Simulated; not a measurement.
# Sb3TePd2, PBE: a self-consistent calculation at fixed positions

Program: an electronic-structure code (development build), plane waves with its own PAW datasets. The cell is a slab in vacuum. It was generated, and needn't be a real material.

## Input

Lengths are in Å, energies in eV and positions fractional. Keys for the starting density, mixing and convergence are left out.

```yaml
crystal:
  lattice:
    - [5.738645, 0.0, 0.0]
    - [-0.052413, -4.604547, 0.0]
    - [0.0, 0.0, 16.04834]
  atoms:
    - { symbol: Sb, position: [0.078288, 0.503659, 0.253309] }
    - { symbol: Sb, position: [0.324784, 0.576391, 0.098681] }
    - { symbol: Sb, position: [0.862978, 0.502464, 0.099076] }
    - { symbol: Te, position: [0.564133, 0.065031, 0.243746] }
    - { symbol: Pd, position: [0.12207, 0.969729, 0.162591] }
    - { symbol: Pd, position: [0.587336, 0.033634, 0.062689] }
kpoints:
  mp_grid: { grid: [3, 4, 1], shift: [0.5, 0.5, 0.0] }
magnetization:
  spin_polarized: false
scf:
  occupations: { method: fermi_dirac }
  lower_state_search: "off"
hamiltonian:
  pseudopotentials: { kind: paw }
  xc: pbe
basis:
  ecutwfc: 420
```

## Result

- Free energy: -40376.8038 eV per cell, -6729.4673 eV per atom (its zero depends on the PAW datasets)
- Energy extrapolated to zero smearing: -40376.7128 eV per cell
- Valence electrons: 97
- k-points at the start of the run: 6
- Spin: not polarised

Electrons near each atom are the smooth valence density's integral over a sphere (radii in Å: Sb 1.40, Te 1.40, Pd 1.40). The spheres may overlap, only waves up to 11 Å⁻¹ are summed, and the values aren't ionic charges.

| Atom | Electrons |
|---|---|
| Sb 1 | 13.08 |
| Sb 2 | 13.32 |
| Sb 3 | 13.19 |
| Te 4 | 13.97 |
| Pd 5 | 17.48 |
| Pd 6 | 17.21 |

Long-wave Fourier components of the smooth valence density, as its integral over the cell times exp(-iG·r), in electrons:

| h k l | d, Å | Re | Im |
|---|---|---|---|
| 0 0 1 | 16.048 | 49.7 | -69.2 |
| 0 0 2 | 8.024 | -15.2 | -53.4 |
| 1 0 0 | 5.738 | -0.95 | -5.05 |
| 1 0 1 | 5.403 | -12.7 | -3.75 |
| 1 0 -1 | 5.403 | 2.56 | 5.38 |
| 0 0 3 | 5.349 | -17.5 | -13.8 |
| 1 0 2 | 4.668 | -16.4 | 8.76 |
| 1 0 -2 | 4.668 | -7.33 | 11.6 |
| 0 1 0 | 4.604 | 6.98 | 0.59 |
| 0 1 1 | 4.426 | 3.67 | -2.18 |
| 0 1 -1 | 4.426 | 4.08 | 7.83 |
| 0 0 4 | 4.012 | -3.18 | -15.0 |
| 0 1 2 | 3.994 | 1.82 | -1.20 |
| 0 1 -2 | 3.994 | -7.69 | 6.59 |

This state isn't known to be the ground state.
